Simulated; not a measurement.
# Li2Co2F8, PBE: a self-consistent calculation at fixed positions

Program: an electronic-structure code (development build), plane waves with its own PAW datasets. The cell matches entry 1000261 of the Crystallography Open Database, at 0.991 times its volume per atom.

## Input

Lengths are in Å, energies in eV and positions fractional. Keys for the starting density, mixing and convergence are left out.

```yaml
crystal:
  lattice:
    - [5.413382, 0.0, 0.0]
    - [0.0, 4.632322, 0.0]
    - [-2.266868, 0.0, 5.033679]
  atoms:
    - { symbol: Li, position: [0.5, 0.5, 0.0] }
    - { symbol: Li, position: [0.5, 0.0, 0.5] }
    - { symbol: Co, position: [0.0, 0.0, 0.0] }
    - { symbol: Co, position: [0.0, 0.5, 0.5] }
    - { symbol: F, position: [0.8532, 0.7924, 0.6668] }
    - { symbol: F, position: [0.1468, 0.2924, 0.8332] }
    - { symbol: F, position: [0.1468, 0.2076, 0.3332] }
    - { symbol: F, position: [0.8532, 0.7076, 0.1668] }
    - { symbol: F, position: [0.3249, 0.6844, 0.6239] }
    - { symbol: F, position: [0.6751, 0.1844, 0.8761] }
    - { symbol: F, position: [0.6751, 0.3156, 0.3761] }
    - { symbol: F, position: [0.3249, 0.8156, 0.1239] }
kpoints:
  mp_grid: { grid: [4, 4, 4], shift: [0.0, 0.0, 0.0] }
magnetization:
  spin_polarized: false
scf:
  occupations: { method: fermi_dirac }
  lower_state_search: "off"
hamiltonian:
  pseudopotentials: { kind: paw }
  xc: pbe
basis:
  ecutwfc: 420
```

## Result

- Free energy: -17132.0939 eV per cell, -1427.6745 eV per atom (its zero depends on the PAW datasets)
- Energy extrapolated to zero smearing: -17132.0066 eV per cell
- Valence electrons: 96
- k-points at the start of the run: 30
- Spin: not polarised

Electrons near each atom are the smooth valence density's integral over a sphere (radii in Å: Li 1.40, Co 1.39, F 0.96). The spheres may overlap, only waves up to 11 Å⁻¹ are summed, and the values aren't ionic charges.

| Atom | Electrons |
|---|---|
| Li 1 | 3.40 |
| Li 2 | 3.40 |
| Co 3 | 17.46 |
| Co 4 | 17.46 |
| F 5 | 6.68 |
| F 6 | 6.68 |
| F 7 | 6.68 |
| F 8 | 6.68 |
| F 9 | 6.71 |
| F 10 | 6.71 |
| F 11 | 6.71 |
| F 12 | 6.71 |

Long-wave Fourier components of the smooth valence density, as its integral over the cell times exp(-iG·r), in electrons:

| h k l | d, Å | Re | Im |
|---|---|---|---|
| 1 0 0 | 4.936 | 28.5 | 0.00 |
| 0 1 1 | 3.409 | 25.8 | 0.00 |
| 0 1 -1 | 3.409 | 25.8 | 0.00 |
| 1 1 0 | 3.378 | 1.34 | 0.00 |
| 1 -1 0 | 3.378 | -1.34 | 0.00 |
| 1 1 -1 | 3.261 | 34.4 | 0.00 |
| 1 -1 -1 | 3.261 | 34.4 | 0.00 |
| 1 0 -2 | 2.744 | 17.9 | 0.00 |
| 0 0 2 | 2.517 | 16.4 | 0.00 |
| 1 1 1 | 2.499 | 13.2 | 0.00 |
| 1 -1 1 | 2.499 | 13.2 | 0.00 |
| 2 0 0 | 2.468 | 8.87 | 0.00 |
| 1 1 -2 | 2.361 | 5.78 | 0.00 |
| 1 -1 -2 | 2.361 | -5.78 | 0.00 |

This state isn't known to be the ground state.
